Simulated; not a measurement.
# Cu6S4K2, r2SCAN: a self-consistent calculation at fixed positions

Program: an electronic-structure code (development build), plane waves with its own PAW datasets. The cell is a slab in vacuum. It was generated, and needn't be a real material.

## Input

Lengths are in Å, energies in eV and positions fractional. Keys for the starting density, mixing and convergence are left out.

```yaml
crystal:
  lattice:
    - [9.386721, 0.0, 0.0]
    - [2.554857, 7.690255, 0.0]
    - [0.0, 0.0, 13.902841]
  atoms:
    - { symbol: Cu, position: [0.988154, 0.650437, 0.094108] }
    - { symbol: Cu, position: [0.85844, 0.410534, 0.020906] }
    - { symbol: S, position: [0.129624, 0.406215, 0.184731] }
    - { symbol: S, position: [0.404799, 0.76051, 0.155703] }
    - { symbol: Cu, position: [0.272888, 0.613669, 0.076934] }
    - { symbol: Cu, position: [0.553474, 0.437622, 0.053776] }
    - { symbol: K, position: [0.075787, 0.032278, 0.160313] }
    - { symbol: K, position: [0.460971, 0.136783, 0.194188] }
    - { symbol: Cu, position: [0.174728, 0.344614, 0.024995] }
    - { symbol: Cu, position: [0.659022, 0.693248, 0.118163] }
    - { symbol: S, position: [0.785707, 0.851294, 0.178432] }
    - { symbol: S, position: [0.737643, 0.324523, 0.166744] }
kpoints:
  mp_grid: { grid: [2, 3, 1], shift: [0.5, 0.0, 0.0] }
magnetization:
  spin_polarized: false
scf:
  occupations: { method: methfessel_paxton, width: 0.0203 }
  lower_state_search: "off"
hamiltonian:
  pseudopotentials: { kind: paw }
  xc: r2scan
basis:
  ecutwfc: 500
```

## Result

- Free energy: -46492.3419 eV per cell, -3874.3618 eV per atom (its zero depends on the PAW datasets)
- Energy extrapolated to zero smearing: -46492.3419 eV per cell
- Valence electrons: 156
- k-points at the start of the run: 3
- Spin: not polarised

Electrons near each atom are the smooth valence density's integral over a sphere (radii in Å: Cu 1.40, S 1.32, K 1.40). The spheres may overlap, only waves up to 11 Å⁻¹ are summed, and the values aren't ionic charges.

| Atom | Electrons |
|---|---|
| Cu 1 | 18.32 |
| Cu 2 | 18.05 |
| S 3 | 5.18 |
| S 4 | 5.26 |
| Cu 5 | 18.34 |
| Cu 6 | 18.23 |
| K 7 | 7.81 |
| K 8 | 7.81 |
| Cu 9 | 18.21 |
| Cu 10 | 18.46 |
| S 11 | 5.26 |
| S 12 | 5.13 |

Long-wave Fourier components of the smooth valence density, as the integral over the cell of the density times exp(-iG·r), in electrons:

| h k l | d, Å | Re | Im |
|---|---|---|---|
| 0 0 1 | 13.903 | 119 | -79.3 |
| 1 0 0 | 8.908 | 7.65 | 0.90 |
| 0 1 0 | 7.690 | -63.3 | 6.59 |
| 1 0 1 | 7.500 | 11.7 | 0.77 |
| 1 0 -1 | 7.500 | 6.58 | -2.20 |
| 1 1 0 | 7.018 | -12.0 | -5.27 |
| 0 0 2 | 6.951 | 46.0 | -100 |
| 0 1 1 | 6.729 | -47.4 | 20.1 |
| 0 1 -1 | 6.729 | -74.8 | -14.6 |
| 1 1 1 | 6.265 | -5.81 | 0.97 |
| 1 1 -1 | 6.265 | -7.73 | -12.2 |
| 1 0 2 | 5.480 | 13.4 | -4.49 |
| 1 0 -2 | 5.480 | 8.49 | -4.23 |
| 0 1 2 | 5.157 | -27.6 | 25.5 |

This state isn't known to be the ground state.
